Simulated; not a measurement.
# Hf2B2F8, a composed functional: a self-consistent calculation at fixed positions

Program: an electronic-structure code (development build), plane waves with its own PAW datasets. The cell is a slab in vacuum. It was generated, and needn't be a real material.

## Input

Lengths are in Å, energies in eV and positions fractional. Keys for the starting density, mixing and convergence are left out.

```yaml
crystal:
  lattice:
    - [5.65992, 0.0, 0.0]
    - [-1.567816, -5.318933, 0.0]
    - [0.0, 0.0, 12.917274]
  atoms:
    - { symbol: Hf, position: [0.819076, 0.684548, 0.046974] }
    - { symbol: Hf, position: [0.655761, 0.849824, 0.309505] }
    - { symbol: B, position: [0.030126, 0.488178, 0.218943] }
    - { symbol: B, position: [0.409128, 0.055407, 0.144718] }
    - { symbol: F, position: [0.190233, 0.001645, 0.073757] }
    - { symbol: F, position: [0.84789, 0.671322, 0.225156] }
    - { symbol: F, position: [0.532132, 0.347253, 0.084534] }
    - { symbol: F, position: [0.053539, 0.464436, 0.099568] }
    - { symbol: F, position: [0.284623, 0.580037, 0.279036] }
    - { symbol: F, position: [0.399521, 0.087847, 0.273807] }
    - { symbol: F, position: [0.937637, 0.23051, 0.284385] }
    - { symbol: F, position: [0.624404, 0.893469, 0.12918] }
kpoints:
  mp_grid: { grid: [4, 4, 1], shift: [0.0, 0.5, 0.0] }
magnetization:
  spin_polarized: false
scf:
  occupations: { method: fermi_dirac }
  lower_state_search: "off"
hamiltonian:
  pseudopotentials: { kind: paw }
  xc:
    exchange: { pbe: { weight: 1.0, kappa: 0.894, mu: 0.1592 } }
    correlation: pbe
basis:
  ecutwfc: 420
```

## Result

- Free energy: -37997.4110 eV per cell, -3166.4509 eV per atom (its zero depends on the PAW datasets)
- Energy extrapolated to zero smearing: -37997.1153 eV per cell
- Valence electrons: 114
- k-points at the start of the run: 8
- Spin: not polarised

Electrons near each atom are the smooth valence density's integral over a sphere (radii in Å: Hf 1.40, B 1.15, F 0.96). The spheres may overlap, only waves up to 11 Å⁻¹ are summed, and the values aren't ionic charges.

| Atom | Electrons |
|---|---|
| Hf 1 | 23.90 |
| Hf 2 | 23.91 |
| B 3 | 3.43 |
| B 4 | 3.16 |
| F 5 | 6.74 |
| F 6 | 6.81 |
| F 7 | 6.69 |
| F 8 | 6.74 |
| F 9 | 6.72 |
| F 10 | 6.68 |
| F 11 | 6.70 |
| F 12 | 6.75 |

Long-wave Fourier components of the smooth valence density, as its integral over the cell times exp(-iG·r), in electrons:

| h k l | d, Å | Re | Im |
|---|---|---|---|
| 0 0 1 | 12.917 | 36.9 | -78.4 |
| 0 0 2 | 6.459 | -16.2 | -19.0 |
| 1 0 0 | 5.429 | -2.26 | 32.6 |
| 0 1 0 | 5.319 | 3.13 | 33.6 |
| 1 0 1 | 5.005 | 30.3 | 17.8 |
| 1 0 -1 | 5.005 | -7.73 | 3.63 |
| 0 1 1 | 4.918 | 8.16 | 3.78 |
| 0 1 -1 | 4.918 | -31.4 | 18.9 |
| 1 -1 0 | 4.486 | 14.3 | 1.66 |
| 0 0 3 | 4.306 | 30.2 | -7.12 |
| 1 -1 1 | 4.238 | 24.7 | -32.0 |
| 1 -1 -1 | 4.238 | -3.95 | -24.1 |
| 1 0 2 | 4.156 | 12.7 | -7.99 |
| 1 0 -2 | 4.156 | 11.9 | 12.1 |

This state isn't known to be the ground state.
